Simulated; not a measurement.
# Sb2F6V2, PBE +U: a self-consistent calculation at fixed positions

Program: an electronic-structure code (development build), plane waves with its own PAW datasets. The cell is a known structure type with other elements put in, at an estimated volume. It was generated, and needn't be a real material.

## Input

Lengths are in Å, energies in eV and positions fractional. Keys for the starting density, mixing and convergence are left out.

```yaml
crystal:
  lattice:
    - [3.958823, 3.958823, 0.0]
    - [3.958823, -3.958823, 0.0]
    - [0.0, 0.0, 3.958823]
  atoms:
    - { symbol: Sb, position: [0.0, 0.0, 0.0], spin: 0.0 }
    - { symbol: Sb, position: [0.5, 0.5, 0.0], spin: 0.0 }
    - { symbol: F, position: [0.0, 0.5, 0.0], spin: 0.0 }
    - { symbol: F, position: [0.5, 0.0, 0.0], spin: 0.0 }
    - { symbol: F, position: [0.25, 0.75, 0.5], spin: 0.0 }
    - { symbol: F, position: [0.75, 0.25, 0.5], spin: 0.0 }
    - { symbol: F, position: [0.25, 0.25, 0.5], spin: 0.0 }
    - { symbol: F, position: [0.75, 0.75, 0.5], spin: 0.0 }
    - { symbol: V, position: [0.0, 0.5, 0.5], spin: 2.0 }
    - { symbol: V, position: [0.5, 0.0, 0.5], spin: -2.0 }
kpoints:
  mp_grid: { grid: [3, 3, 5], shift: [0.0, 0.0, 0.5] }
magnetization:
  spin_polarized: true
scf:
  occupations: { method: gaussian, width: 0.0886 }
hamiltonian:
  pseudopotentials: { kind: paw }
  xc: pbe
  hubbard:
    projectors: all-electron-ortho-atomic
    sites: [{ species: V, l: d, u_eff: 3.66 }]
    double_counting: amf
basis:
  ecutwfc: 420
```

## Result

- Free energy: -23644.9816 eV per cell, -2364.4982 eV per atom (its zero depends on the PAW datasets)
- Energy extrapolated to zero smearing: -23644.9676 eV per cell
- Valence electrons: 98
- k-points at the start of the run: 9
- Spin: collinear
- Total spin moment of the cell: about 0.0 μB

Electrons near each atom are the smooth valence density's integral over a sphere (radii in Å: Sb 1.40, F 0.96, V 1.40). The spheres may overlap, only waves up to 11 Å⁻¹ are summed, and the values aren't ionic charges. The spin moments are the program's own, from other spheres that don't overlap.

| Atom | Electrons | Spin moment, μB |
|---|---|---|
| Sb 1 | 12.80 | 0.00 |
| Sb 2 | 12.80 | 0.00 |
| F 3 | 6.77 | 0.06 |
| F 4 | 6.77 | -0.06 |
| F 5 | 6.77 | 0.00 |
| F 6 | 6.77 | 0.00 |
| F 7 | 6.77 | 0.00 |
| F 8 | 6.77 | 0.00 |
| V 9 | 12.90 | 0.68 |
| V 10 | 12.90 | -0.68 |

Long-wave Fourier components of the smooth valence density, as its integral over the cell times exp(-iG·r), in electrons:

| h k l | d, Å | Re | Im |
|---|---|---|---|
| 0 0 1 | 3.959 | -10.5 | 0.00 |
| 1 1 0 | 3.959 | -10.4 | 0.00 |
| 1 -1 0 | 3.959 | -10.4 | 0.00 |
| 0 2 0 | 2.799 | 22.1 | 0.00 |
| 1 1 1 | 2.799 | 22.1 | 0.00 |
| 1 1 -1 | 2.799 | 22.1 | 0.00 |
| 1 -1 1 | 2.799 | 22.1 | 0.00 |
| 1 -1 -1 | 2.799 | 22.1 | 0.00 |
| 2 0 0 | 2.799 | 22.1 | 0.00 |
| 0 2 1 | 2.286 | 27.4 | 0.00 |
| 0 2 -1 | 2.286 | 27.4 | 0.00 |
| 2 0 1 | 2.286 | 27.4 | 0.00 |
| 2 0 -1 | 2.286 | 27.4 | 0.00 |
| 0 0 2 | 1.979 | 46.8 | 0.00 |

A later search on this cell and these settings reached a state 1.5 meV per atom lower, so the state above isn't the ground state.
